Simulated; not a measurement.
# O12Ti4Co4, PBE +U: a self-consistent calculation at fixed positions

Program: an electronic-structure code (development build), plane waves with its own PAW datasets. The cell matches entry 2310633 of the Crystallography Open Database, at 0.997 times its volume per atom.

## Input

Lengths are in Å, energies in eV and positions fractional. Keys for the starting density, mixing and convergence are left out.

```yaml
crystal:
  lattice:
    - [10.95800974, 0.0, 0.0]
    - [3.14263076, 4.48813674, 0.0]
    - [3.14263076, 1.63594938, 4.17936206]
  atoms:
    - { symbol: O, position: [0.279, 0.956, 0.221] }
    - { symbol: O, position: [0.779, 0.956, 0.221] }
    - { symbol: O, position: [0.1105, 0.558, 0.956] }
    - { symbol: O, position: [0.6105, 0.558, 0.956] }
    - { symbol: O, position: [0.478, 0.221, 0.558] }
    - { symbol: O, position: [0.978, 0.221, 0.558] }
    - { symbol: O, position: [0.221, 0.044, 0.779] }
    - { symbol: O, position: [0.721, 0.044, 0.779] }
    - { symbol: O, position: [0.3895, 0.442, 0.044] }
    - { symbol: O, position: [0.8895, 0.442, 0.044] }
    - { symbol: O, position: [0.022, 0.779, 0.442] }
    - { symbol: O, position: [0.522, 0.779, 0.442] }
    - { symbol: Ti, position: [0.07325, 0.1465, 0.1465] }
    - { symbol: Ti, position: [0.57325, 0.1465, 0.1465] }
    - { symbol: Ti, position: [0.42675, 0.8535, 0.8535] }
    - { symbol: Ti, position: [0.92675, 0.8535, 0.8535] }
    - { symbol: Co, position: [0.17745, 0.3549, 0.3549] }
    - { symbol: Co, position: [0.67745, 0.3549, 0.3549] }
    - { symbol: Co, position: [0.32255, 0.6451, 0.6451] }
    - { symbol: Co, position: [0.82255, 0.6451, 0.6451] }
kpoints:
  mp_grid: { grid: [2, 4, 4], shift: [0.5, 0.0, 0.0] }
magnetization:
  spin_polarized: true
scf:
  occupations: { method: fermi_dirac }
hamiltonian:
  pseudopotentials: { kind: paw }
  xc: pbe
  hubbard:
    projectors: all-electron-ortho-atomic
    sites:
      - { species: Co, l: d, u: 1.86, j: 0.59 }
      - { species: Ti, l: d, u: 5.15, j: 0.44 }
basis:
  ecutwfc: 420
```

## Result

- Free energy: -37307.5661 eV per cell, -1865.3783 eV per atom (its zero depends on the PAW datasets)
- Energy extrapolated to zero smearing: -37307.5657 eV per cell
- Valence electrons: 188
- k-points at the start of the run: 16 (the crystal's symmetry wasn't imposed)
- Spin: collinear
- Total spin moment of the cell: about -12.0 μB

Electrons near each atom are the smooth valence density's integral over a sphere (radii in Å: O 0.95, Ti 1.40, Co 1.39). The spheres may overlap, only waves up to 11 Å⁻¹ are summed, and the values aren't ionic charges. The spin moments are the program's own, from other spheres that don't overlap.

| Atom | Electrons | Spin moment, μB |
|---|---|---|
| O 1 | 5.79 | -0.07 |
| O 2 | 5.79 | -0.07 |
| O 3 | 5.79 | -0.07 |
| O 4 | 5.79 | -0.07 |
| O 5 | 5.79 | -0.07 |
| O 6 | 5.79 | -0.07 |
| O 7 | 5.79 | -0.07 |
| O 8 | 5.79 | -0.07 |
| O 9 | 5.79 | -0.07 |
| O 10 | 5.79 | -0.07 |
| O 11 | 5.79 | -0.07 |
| O 12 | 5.79 | -0.07 |
| Ti 13 | 12.06 | -0.06 |
| Ti 14 | 12.06 | -0.06 |
| Ti 15 | 12.06 | -0.06 |
| Ti 16 | 12.06 | -0.06 |
| Co 17 | 16.41 | -2.51 |
| Co 18 | 16.41 | -2.51 |
| Co 19 | 16.41 | -2.51 |
| Co 20 | 16.41 | -2.51 |

Long-wave Fourier components of the smooth valence density, as its integral over the cell times exp(-iG·r), in electrons:

| h k l | d, Å | Re | Im |
|---|---|---|---|
| 2 1 1 | 4.635 | 13.3 | 0.00 |
| 0 0 1 | 4.179 | -9.08 | 0.00 |
| 0 1 0 | 4.179 | -9.08 | 0.00 |
| 2 0 0 | 4.179 | -9.08 | 0.00 |
| 0 1 1 | 3.707 | -29.8 | 0.00 |
| 2 1 0 | 3.707 | -29.8 | 0.00 |
| 2 0 1 | 3.707 | -29.8 | 0.00 |
| 2 1 2 | 2.723 | -58.4 | 0.00 |
| 2 2 1 | 2.723 | -58.4 | 0.00 |
| 4 1 1 | 2.723 | -58.4 | 0.00 |
| 2 0 -1 | 2.530 | 47.3 | 0.00 |
| 0 1 -1 | 2.530 | 47.3 | 0.00 |
| 2 -1 0 | 2.530 | 47.3 | 0.00 |
| 2 2 2 | 2.348 | 2.05 | 0.00 |

This state isn't known to be the ground state.
